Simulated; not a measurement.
# AuO2Cr, a composed functional: a self-consistent calculation at fixed positions

Program: an electronic-structure code (development build), plane waves with its own PAW datasets. The cell is a known structure type with other elements put in, then strained and with its atoms displaced. It was generated, and needn't be a real material.

## Input

Lengths are in Å, energies in eV and positions fractional. Keys for the starting density, mixing and convergence are left out.

```yaml
crystal:
  lattice:
    - [3.154662, 0.011083, -0.02196]
    - [-1.567733, 2.681041, 0.046134]
    - [-0.048496, -1.713237, 5.839474]
  atoms:
    - { symbol: Au, position: [0.011399, 0.980691, 0.989934] }
    - { symbol: O, position: [0.053443, 0.215539, 0.313272] }
    - { symbol: O, position: [0.899256, 0.828691, 0.679404] }
    - { symbol: Cr, position: [0.467921, 0.970719, 0.508958], spin: 3.0 }
kpoints:
  mp_grid: { grid: [7, 7, 3], shift: [0, 0, 0] }
magnetization:
  spin_polarized: true
scf:
  occupations: { method: gaussian, width: 0.2536 }
hamiltonian:
  pseudopotentials: { kind: paw }
  xc:
    exchange: pbe
    correlation: pbe
    exx: { coeff: 0.254, omega: 0.169 }
basis:
  ecutwfc: 420
```

## Result

- Free energy: -17662.9497 eV per cell, -4415.7374 eV per atom (its zero depends on the PAW datasets)
- Energy extrapolated to zero smearing: -17662.9497 eV per cell
- Valence electrons: 45
- k-points at the start of the run: 74
- Spin: collinear
- Total spin moment of the cell: about 3.0 μB

Electrons near each atom are the smooth valence density's integral over a sphere (radii in Å: Au 1.40, O 0.95, Cr 1.40). The spheres may overlap, only waves up to 11 Å⁻¹ are summed, and the values aren't ionic charges. The spin moments are the program's own, from other spheres that don't overlap.

| Atom | Electrons | Spin moment, μB |
|---|---|---|
| Au 1 | 18.44 | -0.01 |
| O 2 | 5.77 | -0.04 |
| O 3 | 5.89 | -0.02 |
| Cr 4 | 13.44 | 2.52 |

Long-wave Fourier components of the smooth valence density, as its integral over the cell times exp(-iG·r), in electrons:

| h k l | d, Å | Re | Im |
|---|---|---|---|
| 0 0 1 | 5.861 | -0.19 | 1.60 |
| 0 0 2 | 2.930 | 14.8 | 0.21 |
| 1 0 0 | 2.697 | 9.31 | -1.38 |
| 1 -1 0 | 2.690 | 7.60 | -0.41 |
| 0 1 -1 | 2.645 | 7.77 | -2.39 |
| 1 0 -1 | 2.605 | 18.6 | 0.82 |
| 0 1 0 | 2.588 | 20.9 | 2.37 |
| 1 -1 1 | 2.572 | 20.5 | -0.86 |
| 1 -1 -1 | 2.334 | 9.85 | -3.47 |
| 1 0 1 | 2.320 | 10.8 | 0.08 |
| 0 1 -2 | 2.265 | 9.24 | 3.37 |
| 0 1 1 | 2.162 | -5.87 | 1.35 |
| 1 0 -2 | 2.155 | -5.13 | -4.43 |
| 1 -1 2 | 2.121 | -5.34 | -1.98 |

This state isn't known to be the ground state.
